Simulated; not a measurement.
# Rh2Ga4Li2, PBE: a self-consistent calculation at fixed positions

Program: an electronic-structure code (development build), plane waves with its own PAW datasets. The cell is disordered. It was generated, and needn't be a real material.

## Input

Lengths are in Å, energies in eV and positions fractional. Keys for the starting density, mixing and convergence are left out.

```yaml
crystal:
  lattice:
    - [4.494898, -0.406247, 0.091447]
    - [0.378956, 5.489419, 0.412226]
    - [0.041503, -0.473324, 4.767437]
  atoms:
    - { symbol: Rh, position: [0.1531, 0.822475, 0.84106] }
    - { symbol: Rh, position: [0.621378, 0.334898, 0.235861] }
    - { symbol: Ga, position: [0.115704, 0.124169, 0.249049] }
    - { symbol: Ga, position: [0.244814, 0.3698, 0.850071] }
    - { symbol: Ga, position: [0.701478, 0.572173, 0.702103] }
    - { symbol: Ga, position: [0.75499, 0.136357, 0.765274] }
    - { symbol: Li, position: [0.535018, 0.88678, 0.393568] }
    - { symbol: Li, position: [0.144612, 0.558639, 0.390065] }
kpoints:
  mp_grid: { grid: [4, 3, 4], shift: [0.5, 0.5, 0.5] }
magnetization:
  spin_polarized: false
scf:
  occupations: { method: fermi_dirac }
  lower_state_search: "off"
hamiltonian:
  pseudopotentials: { kind: paw }
  xc: pbe
basis:
  ecutwfc: 420
```

## Result

- Free energy: -28348.6602 eV per cell, -3543.5825 eV per atom (its zero depends on the PAW datasets)
- Energy extrapolated to zero smearing: -28348.6011 eV per cell
- Valence electrons: 92
- k-points at the start of the run: 24
- Spin: not polarised

Electrons near each atom are the smooth valence density's integral over a sphere (radii in Å: Rh 1.40, Ga 1.40, Li 1.40). The spheres may overlap, only waves up to 11 Å⁻¹ are summed, and the values aren't ionic charges.

| Atom | Electrons |
|---|---|
| Rh 1 | 16.28 |
| Rh 2 | 16.40 |
| Ga 3 | 12.26 |
| Ga 4 | 12.36 |
| Ga 5 | 12.30 |
| Ga 6 | 12.25 |
| Li 7 | 3.01 |
| Li 8 | 3.16 |

Long-wave Fourier components of the smooth valence density, as its integral over the cell times exp(-iG·r), in electrons:

| h k l | d, Å | Re | Im |
|---|---|---|---|
| 0 1 0 | 5.515 | -3.95 | -16.9 |
| 0 0 1 | 4.786 | 9.47 | 14.2 |
| 1 0 0 | 4.510 | 2.65 | 0.02 |
| 0 1 -1 | 3.656 | 18.5 | 0.66 |
| 0 1 1 | 3.575 | -14.3 | -6.51 |
| 1 -1 0 | 3.524 | 4.69 | -12.7 |
| 1 1 0 | 3.460 | 20.3 | -0.66 |
| 1 0 1 | 3.345 | 3.00 | -5.94 |
| 1 0 -1 | 3.223 | 6.15 | -15.7 |
| 1 -1 1 | 2.899 | -4.91 | -6.13 |
| 1 1 1 | 2.823 | -3.49 | 6.61 |
| 1 1 -1 | 2.785 | 13.6 | 7.10 |
| 1 -1 -1 | 2.781 | 5.72 | 3.14 |
| 0 2 0 | 2.758 | -5.73 | 1.74 |

This state isn't known to be the ground state.
